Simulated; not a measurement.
# In2Li3PrAu2, r2SCAN: a self-consistent calculation at fixed positions

Program: an electronic-structure code (development build), plane waves with its own PAW datasets. The cell is a crystal's, with a point defect. It was generated, and needn't be a real material.

## Input

Lengths are in Å, energies in eV and positions fractional. Keys for the starting density, mixing and convergence are left out.

```yaml
crystal:
  lattice:
    - [-3.414681, 0.004089, 3.395713]
    - [3.432219, -0.02391, 3.413251]
    - [-0.027999, 6.790994, -0.019821]
  atoms:
    - { symbol: In, position: [0.957882, 0.010143, 0.031091] }
    - { symbol: In, position: [0.53772, 0.519944, 0.483407] }
    - { symbol: Li, position: [0.060794, 0.537263, 0.254468] }
    - { symbol: Pr, position: [0.504035, 0.9675, 0.73044] }
    - { symbol: Au, position: [0.959721, 0.450139, 0.751481] }
    - { symbol: Au, position: [0.512364, 0.980403, 0.278985] }
    - { symbol: Li, position: [0.020759, 0.033701, 0.52242] }
    - { symbol: Li, position: [0.456508, 0.409418, 0.039313] }
kpoints:
  mp_grid: { grid: [4, 4, 3], shift: [0.5, 0.5, 0.5] }
magnetization:
  spin_polarized: false
scf:
  occupations: { method: fermi_dirac }
  lower_state_search: standard
hamiltonian:
  pseudopotentials: { kind: paw }
  xc: r2scan
basis:
  ecutwfc: 500
```

## Result

- Free energy: -45115.9989 eV per cell, -5639.4999 eV per atom (its zero depends on the PAW datasets)
- Energy extrapolated to zero smearing: -45115.8012 eV per cell
- Valence electrons: 86
- k-points at the start of the run: 24
- Spin: not polarised

Electrons near each atom are the smooth valence density's integral over a sphere (radii in Å: In 1.40, Li 1.40, Pr 1.40, Au 1.40). The spheres may overlap, only waves up to 11 Å⁻¹ are summed, and the values aren't ionic charges.

| Atom | Electrons |
|---|---|
| In 1 | 11.54 |
| In 2 | 11.69 |
| Li 3 | 2.58 |
| Pr 4 | 10.52 |
| Au 5 | 17.86 |
| Au 6 | 17.92 |
| Li 7 | 2.80 |
| Li 8 | 2.67 |

Long-wave Fourier components of the smooth valence density, as its integral over the cell times exp(-iG·r), in electrons:

| h k l | d, Å | Re | Im |
|---|---|---|---|
| 0 0 1 | 6.791 | -4.57 | 4.64 |
| 0 1 0 | 4.840 | 7.63 | -1.66 |
| 1 0 0 | 4.816 | -7.30 | 8.66 |
| 0 1 -1 | 3.960 | 6.03 | 15.2 |
| 1 0 1 | 3.931 | 14.3 | 18.1 |
| 1 0 -1 | 3.925 | 20.1 | -18.5 |
| 0 1 1 | 3.923 | 15.7 | -21.1 |
| 1 -1 0 | 3.423 | -13.9 | 6.56 |
| 1 1 0 | 3.404 | -12.7 | -8.06 |
| 0 0 2 | 3.395 | -13.8 | 0.39 |
| 1 -1 1 | 3.067 | 2.98 | -4.54 |
| 1 1 -1 | 3.050 | -5.89 | 11.0 |
| 1 -1 -1 | 3.047 | 1.37 | 8.35 |
| 1 1 1 | 3.036 | 10.8 | 1.69 |

This state isn't known to be the ground state.
